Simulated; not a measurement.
# Ba4O12Tb2Sb2, a composed functional +U: a self-consistent calculation at fixed positions

Program: an electronic-structure code (development build), plane waves with its own PAW datasets. The cell is a slab in vacuum. It was generated, and needn't be a real material.

## Input

Lengths are in Å, energies in eV and positions fractional. Keys for the starting density, mixing and convergence are left out.

```yaml
crystal:
  lattice:
    - [5.87738, 0.0, 0.0]
    - [0.306174, -5.661748, 0.0]
    - [0.0, 0.0, 19.845343]
  atoms:
    - { symbol: Ba, position: [0.60836, 0.872413, 0.142459] }
    - { symbol: Ba, position: [0.084516, 0.355244, 0.354457] }
    - { symbol: Ba, position: [0.094962, 0.384018, 0.151918] }
    - { symbol: Ba, position: [0.59564, 0.842014, 0.35243] }
    - { symbol: O, position: [0.09525, 0.883892, 0.144006] }
    - { symbol: O, position: [0.594874, 0.360481, 0.348686] }
    - { symbol: O, position: [0.324823, 0.117284, 0.045202] }
    - { symbol: O, position: [0.833855, 0.588408, 0.252522] }
    - { symbol: O, position: [0.618031, 0.368178, 0.153214] }
    - { symbol: O, position: [0.110878, 0.87185, 0.356275] }
    - { symbol: O, position: [0.885392, 0.658814, 0.044409] }
    - { symbol: O, position: [0.389587, 0.139564, 0.254721] }
    - { symbol: O, position: [0.347548, 0.610005, 0.043997] }
    - { symbol: O, position: [0.836195, 0.142605, 0.253461] }
    - { symbol: O, position: [0.913916, 0.120618, 0.053725] }
    - { symbol: O, position: [0.358581, 0.590105, 0.248583] }
    - { symbol: Tb, position: [0.621647, 0.367176, 0.051466], spin: 6.0 }
    - { symbol: Tb, position: [0.095772, 0.854027, 0.248184], spin: 6.0 }
    - { symbol: Sb, position: [0.138413, 0.859566, 0.046713] }
    - { symbol: Sb, position: [0.599873, 0.359748, 0.253302] }
kpoints:
  mp_grid: { grid: [3, 3, 1], shift: [0.0, 0.5, 0.0] }
magnetization:
  spin_polarized: true
scf:
  occupations: { method: fermi_dirac }
hamiltonian:
  pseudopotentials: { kind: paw }
  xc: { exchange: r2scan, correlation: pbesol }
  hubbard:
    projectors: all-electron-ortho-atomic
    sites: [{ species: Tb, l: f, u_eff: 7.19 }]
basis:
  ecutwfc: 500
```

## Result

- Free energy: -63709.4310 eV per cell, -3185.4715 eV per atom (its zero depends on the PAW datasets)
- Energy extrapolated to zero smearing: -63709.4310 eV per cell
- Valence electrons: 180
- k-points at the start of the run: 5
- Spin: collinear
- Total spin moment of the cell: about 12.0 μB

Electrons near each atom are the smooth valence density's integral over a sphere (radii in Å: Ba 1.40, O 0.95, Tb 1.40, Sb 1.40). The spheres may overlap, only waves up to 11 Å⁻¹ are summed, and the values aren't ionic charges. The spin moments are the program's own, from other spheres that don't overlap.

| Atom | Electrons | Spin moment, μB |
|---|---|---|
| Ba 1 | 7.41 | 0.00 |
| Ba 2 | 7.36 | 0.00 |
| Ba 3 | 7.43 | 0.00 |
| Ba 4 | 7.36 | 0.00 |
| O 5 | 5.88 | -0.01 |
| O 6 | 5.80 | 0.00 |
| O 7 | 5.80 | -0.01 |
| O 8 | 5.86 | -0.01 |
| O 9 | 5.88 | -0.02 |
| O 10 | 5.67 | -0.01 |
| O 11 | 5.78 | -0.01 |
| O 12 | 5.90 | -0.01 |
| O 13 | 5.90 | -0.01 |
| O 14 | 5.95 | -0.01 |
| O 15 | 5.83 | -0.01 |
| O 16 | 5.91 | -0.01 |
| Tb 17 | 17.12 | 5.82 |
| Tb 18 | 17.24 | 5.84 |
| Sb 19 | 14.35 | 0.00 |
| Sb 20 | 15.04 | 0.00 |

Long-wave Fourier components of the smooth valence density, as its integral over the cell times exp(-iG·r), in electrons:

| h k l | d, Å | Re | Im |
|---|---|---|---|
| 0 0 1 | 19.845 | 54.3 | -125 |
| 0 0 2 | 9.923 | -26.5 | -30.6 |
| 0 0 3 | 6.615 | 33.9 | -8.08 |
| 1 0 0 | 5.869 | 1.77 | -0.49 |
| 0 1 0 | 5.662 | -2.57 | -1.19 |
| 1 0 1 | 5.628 | 1.40 | -2.32 |
| 1 0 -1 | 5.628 | -0.44 | 0.51 |
| 0 1 1 | 5.444 | -2.38 | 0.92 |
| 0 1 -1 | 5.444 | -0.36 | -2.28 |
| 1 0 2 | 5.051 | -0.11 | -3.35 |
| 1 0 -2 | 5.051 | -1.38 | -1.18 |
| 0 0 4 | 4.961 | 25.7 | -47.4 |
| 0 1 2 | 4.918 | -0.52 | 0.73 |
| 0 1 -2 | 4.918 | 1.03 | -0.41 |

This state isn't known to be the ground state. An open f shell has many self-consistent states, and a run often ends in a higher one.
